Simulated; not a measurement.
# SbMn2Na3O6, a composed functional: a self-consistent calculation at fixed positions

Program: an electronic-structure code (development build), plane waves with its own PAW datasets. The cell is disordered. It was generated, and needn't be a real material.

## Input

Lengths are in Å, energies in eV and positions fractional. Keys for the starting density, mixing and convergence are left out.

```yaml
crystal:
  lattice:
    - [5.329271, -0.079642, -0.590803]
    - [-0.735746, 5.607508, -0.100382]
    - [-0.409801, 0.778792, 5.415449]
  atoms:
    - { symbol: Sb, position: [0.584899, 0.285939, 0.830024] }
    - { symbol: Mn, position: [0.246284, 0.044189, 0.092668] }
    - { symbol: Mn, position: [0.04789, 0.487946, 0.010534] }
    - { symbol: Na, position: [0.454075, 0.759649, 0.808627] }
    - { symbol: Na, position: [0.879607, 0.747808, 0.34083] }
    - { symbol: Na, position: [0.997774, 0.213693, 0.605755] }
    - { symbol: O, position: [0.328383, 0.304314, 0.369386] }
    - { symbol: O, position: [0.841471, 0.98281, 0.945548] }
    - { symbol: O, position: [0.520273, 0.541187, 0.495807] }
    - { symbol: O, position: [0.610429, 0.150665, 0.323808] }
    - { symbol: O, position: [0.870515, 0.155205, 0.182827] }
    - { symbol: O, position: [0.52846, 0.430034, 0.164456] }
kpoints:
  mp_grid: { grid: [4, 3, 4], shift: [0.0, 0.0, 0.0] }
magnetization:
  spin_polarized: false
scf:
  occupations: { method: cold, width: 0.0151 }
  lower_state_search: "off"
hamiltonian:
  pseudopotentials: { kind: paw }
  xc:
    exchange: { pbe: { weight: 1.0, kappa: 1.124, mu: 0.1423 } }
    correlation: pbe
basis:
  ecutwfc: 420
```

## Result

- Free energy: -21942.9789 eV per cell, -1828.5816 eV per atom (its zero depends on the PAW datasets)
- Energy extrapolated to zero smearing: -21942.9786 eV per cell
- Valence electrons: 108
- k-points at the start of the run: 26
- Spin: not polarised

Electrons near each atom are the smooth valence density's integral over a sphere (radii in Å: Sb 1.40, Mn 1.40, Na 1.40, O 0.95). The spheres may overlap, only waves up to 11 Å⁻¹ are summed, and the values aren't ionic charges.

| Atom | Electrons |
|---|---|
| Sb 1 | 13.23 |
| Mn 2 | 14.35 |
| Mn 3 | 14.15 |
| Na 4 | 8.50 |
| Na 5 | 8.40 |
| Na 6 | 8.54 |
| O 7 | 5.48 |
| O 8 | 5.53 |
| O 9 | 5.51 |
| O 10 | 5.48 |
| O 11 | 5.53 |
| O 12 | 5.50 |

Long-wave Fourier components of the smooth valence density, as its integral over the cell times exp(-iG·r), in electrons:

| h k l | d, Å | Re | Im |
|---|---|---|---|
| 0 1 0 | 5.565 | -1.51 | -22.9 |
| 0 0 1 | 5.359 | 20.9 | -8.33 |
| 1 0 0 | 5.231 | -2.42 | 1.39 |
| 1 0 -1 | 4.107 | 9.10 | 0.58 |
| 0 1 1 | 4.091 | 2.18 | -7.35 |
| 1 -1 0 | 4.064 | 4.51 | -3.99 |
| 0 1 -1 | 3.665 | 5.21 | 1.48 |
| 1 -1 -1 | 3.629 | -2.22 | 4.52 |
| 1 1 0 | 3.601 | 4.21 | 1.02 |
| 1 0 1 | 3.462 | 2.72 | -14.9 |
| 1 1 -1 | 3.054 | -12.4 | -9.99 |
| 1 -1 1 | 2.951 | -26.4 | -14.0 |
| 1 1 1 | 2.928 | 4.11 | 7.21 |
| 0 2 0 | 2.783 | -3.64 | -5.57 |

This state isn't known to be the ground state.
